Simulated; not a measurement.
# Se4TiZr, PBE: a self-consistent calculation at fixed positions

Program: an electronic-structure code (development build), plane waves with its own PAW datasets. The cell matches entry 1523424 of the Crystallography Open Database, at 0.984 times its volume per atom.

## Input

Lengths are in Å, energies in eV and positions fractional. Keys for the starting density, mixing and convergence are left out.

```yaml
crystal:
  lattice:
    - [6.067903, 0.0, 0.0]
    - [0.0, 3.649694, 0.0]
    - [0.0, 0.0, 6.167376]
  atoms:
    - { symbol: Se, position: [0.25, 0.0, 0.33] }
    - { symbol: Se, position: [0.75, 0.0, 0.67] }
    - { symbol: Ti, position: [0.0, 0.0, 0.0] }
    - { symbol: Se, position: [0.25, 0.5, 0.83] }
    - { symbol: Se, position: [0.75, 0.5, 0.17] }
    - { symbol: Zr, position: [0.0, 0.5, 0.5] }
kpoints:
  mp_grid: { grid: [3, 5, 3], shift: [0.0, 0.0, 0.5] }
magnetization:
  spin_polarized: false
scf:
  occupations: { method: fermi_dirac }
  lower_state_search: "off"
hamiltonian:
  pseudopotentials: { kind: paw }
  xc: pbe
basis:
  ecutwfc: 420
```

## Result

- Free energy: -28566.7298 eV per cell, -4761.1216 eV per atom (its zero depends on the PAW datasets)
- Energy extrapolated to zero smearing: -28566.7086 eV per cell
- Valence electrons: 88
- k-points at the start of the run: 15
- Spin: not polarised

Electrons near each atom are the smooth valence density's integral over a sphere (radii in Å: Se 1.40, Ti 1.40, Zr 1.40). The spheres may overlap, only waves up to 11 Å⁻¹ are summed, and the values aren't ionic charges.

| Atom | Electrons |
|---|---|
| Se 1 | 15.18 |
| Se 2 | 15.18 |
| Ti 3 | 10.94 |
| Se 4 | 15.13 |
| Se 5 | 15.13 |
| Zr 6 | 10.29 |

Long-wave Fourier components of the smooth valence density, as its integral over the cell times exp(-iG·r), in electrons:

| h k l | d, Å | Re | Im |
|---|---|---|---|
| 0 0 1 | 6.167 | 0.54 | 0.00 |
| 1 0 0 | 6.068 | 20.0 | 0.00 |
| 1 0 1 | 4.325 | 0.87 | 0.00 |
| 1 0 -1 | 4.325 | 0.89 | 0.00 |
| 0 1 0 | 3.650 | 1.10 | 0.00 |
| 0 1 1 | 3.141 | -7.95 | 0.00 |
| 0 1 -1 | 3.141 | -7.95 | 0.00 |
| 1 1 0 | 3.127 | 1.30 | 0.00 |
| 1 -1 0 | 3.127 | 1.30 | 0.00 |
| 0 0 2 | 3.084 | -10.3 | 0.00 |
| 2 0 0 | 3.034 | -30.6 | 0.00 |
| 1 1 1 | 2.789 | -24.3 | 0.00 |
| 1 1 -1 | 2.789 | 48.5 | 0.00 |
| 1 -1 1 | 2.789 | -24.3 | 0.00 |

This state isn't known to be the ground state.
